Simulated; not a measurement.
# K4O6Se2, r2SCAN: a self-consistent calculation at fixed positions

Program: an electronic-structure code (development build), plane waves with its own PAW datasets. The cell is a known structure type with other elements put in, at an estimated volume. It was generated, and needn't be a real material. It carries a charge of -2 e.

## Input

Lengths are in Å, energies in eV and positions fractional. Keys for the starting density, mixing and convergence are left out.

```yaml
crystal:
  lattice:
    - [3.065396, 5.309419, 0.0]
    - [-3.065396, 5.309419, 0.0]
    - [0.0, 0.0, 6.902146]
  atoms:
    - { symbol: K, position: [0.0, 0.0, 0.0] }
    - { symbol: O, position: [0.269, 0.1126, 0.2595] }
    - { symbol: O, position: [0.6184, 0.269, 0.2595] }
    - { symbol: O, position: [0.1126, 0.6184, 0.2595] }
    - { symbol: O, position: [0.731, 0.8874, 0.7405] }
    - { symbol: O, position: [0.3816, 0.731, 0.7405] }
    - { symbol: O, position: [0.8874, 0.3816, 0.7405] }
    - { symbol: K, position: [0.3333, 0.3334, 0.6246] }
    - { symbol: K, position: [0.6667, 0.6666, 0.3754] }
    - { symbol: Se, position: [0.3333, 0.3334, 0.14428] }
    - { symbol: Se, position: [0.6667, 0.6666, 0.85572] }
    - { symbol: K, position: [0.0, 0.0, 0.5] }
kpoints:
  mp_grid: { grid: [4, 4, 3], shift: [0.0, 0.0, 0.5] }
magnetization:
  spin_polarized: false
scf:
  occupations: { method: fermi_dirac, width: 0.0988 }
  lower_state_search: "off"
hamiltonian:
  pseudopotentials: { kind: paw }
  xc: r2scan
total_charge: -2
basis:
  ecutwfc: 500
```

## Result

- Free energy: -20524.0244 eV per cell, -1710.3354 eV per atom (its zero depends on the PAW datasets)
- Energy extrapolated to zero smearing: -20523.9265 eV per cell
- Valence electrons: 106
- k-points at the start of the run: 26
- Spin: not polarised

Electrons near each atom are the smooth valence density's integral over a sphere (radii in Å: K 1.40, O 0.95, Se 1.40). The spheres may overlap, only waves up to 11 Å⁻¹ are summed, and the values aren't ionic charges.

| Atom | Electrons |
|---|---|
| K 1 | 7.93 |
| O 2 | 5.73 |
| O 3 | 5.73 |
| O 4 | 5.73 |
| O 5 | 5.73 |
| O 6 | 5.73 |
| O 7 | 5.73 |
| K 8 | 7.89 |
| K 9 | 7.89 |
| Se 10 | 16.33 |
| Se 11 | 16.33 |
| K 12 | 7.95 |

Long-wave Fourier components of the smooth valence density, as the integral over the cell of the density times exp(-iG·r), in electrons:

| h k l | d, Å | Re | Im |
|---|---|---|---|
| 0 0 1 | 6.902 | 5.05 | 0.00 |
| 0 1 0 | 5.309 | -7.61 | 0.00 |
| 1 0 0 | 5.309 | -7.59 | 0.00 |
| 1 1 0 | 5.309 | -7.59 | 0.00 |
| 0 1 1 | 4.208 | -22.9 | 0.00 |
| 0 1 -1 | 4.208 | 16.3 | 0.00 |
| 1 0 1 | 4.208 | -22.9 | 0.00 |
| 1 0 -1 | 4.208 | 16.3 | 0.00 |
| 1 1 1 | 4.208 | 16.3 | 0.00 |
| 1 1 -1 | 4.208 | -22.9 | 0.00 |
| 0 0 2 | 3.451 | -22.9 | 0.00 |
| 1 -1 0 | 3.065 | 32.6 | 0.00 |
| 1 2 0 | 3.065 | 32.6 | 0.00 |
| 2 1 0 | 3.065 | 32.6 | 0.00 |

This state isn't known to be the ground state.
